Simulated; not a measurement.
# Fe2B2O6, r2SCAN: a self-consistent calculation at fixed positions

Program: an electronic-structure code (development build), plane waves with its own PAW datasets. The cell is a slab in vacuum. It was generated, and needn't be a real material.

## Input

Lengths are in Å, energies in eV and positions fractional. Keys for the starting density, mixing and convergence are left out.

```yaml
crystal:
  lattice:
    - [5.620633, 0.0, 0.0]
    - [-1.80685, -4.276999, 0.0]
    - [0.0, 0.0, 20.28159184]
  atoms:
    - { symbol: Fe, position: [0.876175, 0.295924, 0.52164617], spin: 4.0 }
    - { symbol: Fe, position: [0.462462, 0.541051, 0.43245288], spin: 4.0 }
    - { symbol: B, position: [0.542753, 0.610739, 0.57110064] }
    - { symbol: B, position: [0.177487, 0.921974, 0.4826926] }
    - { symbol: O, position: [0.713473, 0.02389, 0.44302135] }
    - { symbol: O, position: [0.562468, 0.9368, 0.58090075] }
    - { symbol: O, position: [0.627486, 0.483267, 0.52082986] }
    - { symbol: O, position: [0.234017, 0.078658, 0.41909925] }
    - { symbol: O, position: [0.150216, 0.616296, 0.47651086] }
    - { symbol: O, position: [0.119325, 0.059225, 0.5441607] }
kpoints:
  mp_grid: { grid: [4, 4, 1], shift: [0.0, 0.5, 0.0] }
magnetization:
  spin_polarized: true
scf:
  occupations: { method: gaussian, width: 0.1232 }
hamiltonian:
  pseudopotentials: { kind: paw }
  xc: r2scan
efield:
  axis: 3
  dipole_correction: true
  amplitude: 0.298
basis:
  ecutwfc: 500
```

## Result

- Free energy: -12692.4268 eV per cell, -1269.2427 eV per atom (its zero depends on the PAW datasets)
- Energy extrapolated to zero smearing: -12692.4263 eV per cell
- Valence electrons: 74
- k-points at the start of the run: 8
- Spin: collinear
- Total spin moment of the cell: about 0.0 μB

Electrons near each atom are the smooth valence density's integral over a sphere (radii in Å: Fe 1.40, B 1.15, O 0.95). The spheres may overlap, only waves up to 11 Å⁻¹ are summed, and the values aren't ionic charges. The spin moments are the program's own, from other spheres that don't overlap.

| Atom | Electrons | Spin moment, μB |
|---|---|---|
| Fe 1 | 15.52 | 3.68 |
| Fe 2 | 14.94 | -3.72 |
| B 3 | 3.71 | 0.01 |
| B 4 | 4.58 | 0.00 |
| O 5 | 5.49 | 0.00 |
| O 6 | 5.62 | 0.00 |
| O 7 | 5.91 | 0.00 |
| O 8 | 5.72 | -0.16 |
| O 9 | 5.91 | 0.00 |
| O 10 | 5.70 | 0.09 |

Long-wave Fourier components of the smooth valence density, as its integral over the cell times exp(-iG·r), in electrons:

| h k l | d, Å | Re | Im |
|---|---|---|---|
| 0 0 1 | 20.282 | -69.2 | -4.02 |
| 0 0 2 | 10.141 | 56.1 | 6.90 |
| 0 0 3 | 6.761 | -38.0 | -7.80 |
| 1 0 0 | 5.178 | -6.76 | 2.72 |
| 0 0 4 | 5.070 | 19.0 | 6.35 |
| 1 0 1 | 5.017 | 0.06 | 0.46 |
| 1 0 -1 | 5.017 | 9.93 | -6.71 |
| 1 0 2 | 4.611 | 8.50 | -2.67 |
| 1 0 -2 | 4.611 | -8.93 | 11.1 |
| 0 1 0 | 4.277 | -4.82 | -7.44 |
| 1 -1 0 | 4.195 | 1.77 | 10.7 |
| 0 1 1 | 4.185 | 6.46 | 11.0 |
| 0 1 -1 | 4.185 | 4.15 | 4.10 |
| 1 0 3 | 4.111 | -16.8 | 3.97 |

This state isn't known to be the ground state.
